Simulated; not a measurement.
# Pr2Fe2O2As2S, PBE: a self-consistent calculation at fixed positions

Program: an electronic-structure code (development build), plane waves with its own PAW datasets. The cell is a crystal's, with a point defect. It was generated, and needn't be a real material.

## Input

Lengths are in Å, energies in eV and positions fractional. Keys for the starting density, mixing and convergence are left out.

```yaml
crystal:
  lattice:
    - [4.262356, -0.045994, 0.133422]
    - [-0.045994, 4.245597, -0.040834]
    - [0.287771, -0.088073, 8.909965]
  atoms:
    - { symbol: Pr, position: [0.228333, 0.209325, 0.148891] }
    - { symbol: Pr, position: [0.763191, 0.749115, 0.852233] }
    - { symbol: Fe, position: [0.738339, 0.228309, 0.504946] }
    - { symbol: Fe, position: [0.236882, 0.727109, 0.505353] }
    - { symbol: O, position: [0.758375, 0.248159, 0.007052] }
    - { symbol: O, position: [0.245372, 0.757165, 0.993289] }
    - { symbol: As, position: [0.287346, 0.244429, 0.670656] }
    - { symbol: As, position: [0.787922, 0.72257, 0.344781] }
    - { symbol: S, position: [0.795165, 0.69682, 0.538247] }
kpoints:
  mp_grid: { grid: [4, 4, 2], shift: [0.0, 0.0, 0.0] }
magnetization:
  spin_polarized: false
scf:
  occupations: { method: fermi_dirac }
  lower_state_search: "off"
hamiltonian:
  pseudopotentials: { kind: paw }
  xc: pbe
basis:
  ecutwfc: 420
```

## Result

- Free energy: -34580.0295 eV per cell, -3842.2255 eV per atom (its zero depends on the PAW datasets)
- Energy extrapolated to zero smearing: -34579.5066 eV per cell
- Valence electrons: 106
- k-points at the start of the run: 20
- Spin: not polarised

Electrons near each atom are the smooth valence density's integral over a sphere (radii in Å: Pr 1.40, Fe 1.40, O 0.95, As 1.40, S 1.32). The spheres may overlap, only waves up to 11 Å⁻¹ are summed, and the values aren't ionic charges.

| Atom | Electrons |
|---|---|
| Pr 1 | 10.33 |
| Pr 2 | 10.32 |
| Fe 3 | 16.22 |
| Fe 4 | 16.33 |
| O 5 | 5.58 |
| O 6 | 5.59 |
| As 7 | 14.07 |
| As 8 | 15.13 |
| S 9 | 7.38 |

Long-wave Fourier components of the smooth valence density, as its integral over the cell times exp(-iG·r), in electrons:

| h k l | d, Å | Re | Im |
|---|---|---|---|
| 0 0 1 | 8.896 | -25.2 | 3.00 |
| 0 0 2 | 4.448 | 25.3 | -2.61 |
| 1 0 0 | 4.255 | 3.55 | 3.79 |
| 0 1 0 | 4.244 | -0.72 | 3.74 |
| 1 0 1 | 3.937 | 6.85 | -9.04 |
| 0 1 -1 | 3.858 | -2.87 | -4.13 |
| 0 1 1 | 3.803 | 10.0 | -3.75 |
| 1 0 -1 | 3.747 | -6.94 | 0.53 |
| 1 0 2 | 3.177 | -26.1 | 7.81 |
| 0 1 -2 | 3.099 | 27.9 | 7.01 |
| 0 1 2 | 3.043 | -28.7 | 1.10 |
| 1 -1 0 | 3.037 | 0.25 | -8.20 |
| 1 0 -2 | 2.982 | 27.0 | 0.39 |
| 1 1 0 | 2.974 | -1.59 | 5.58 |

This state isn't known to be the ground state.
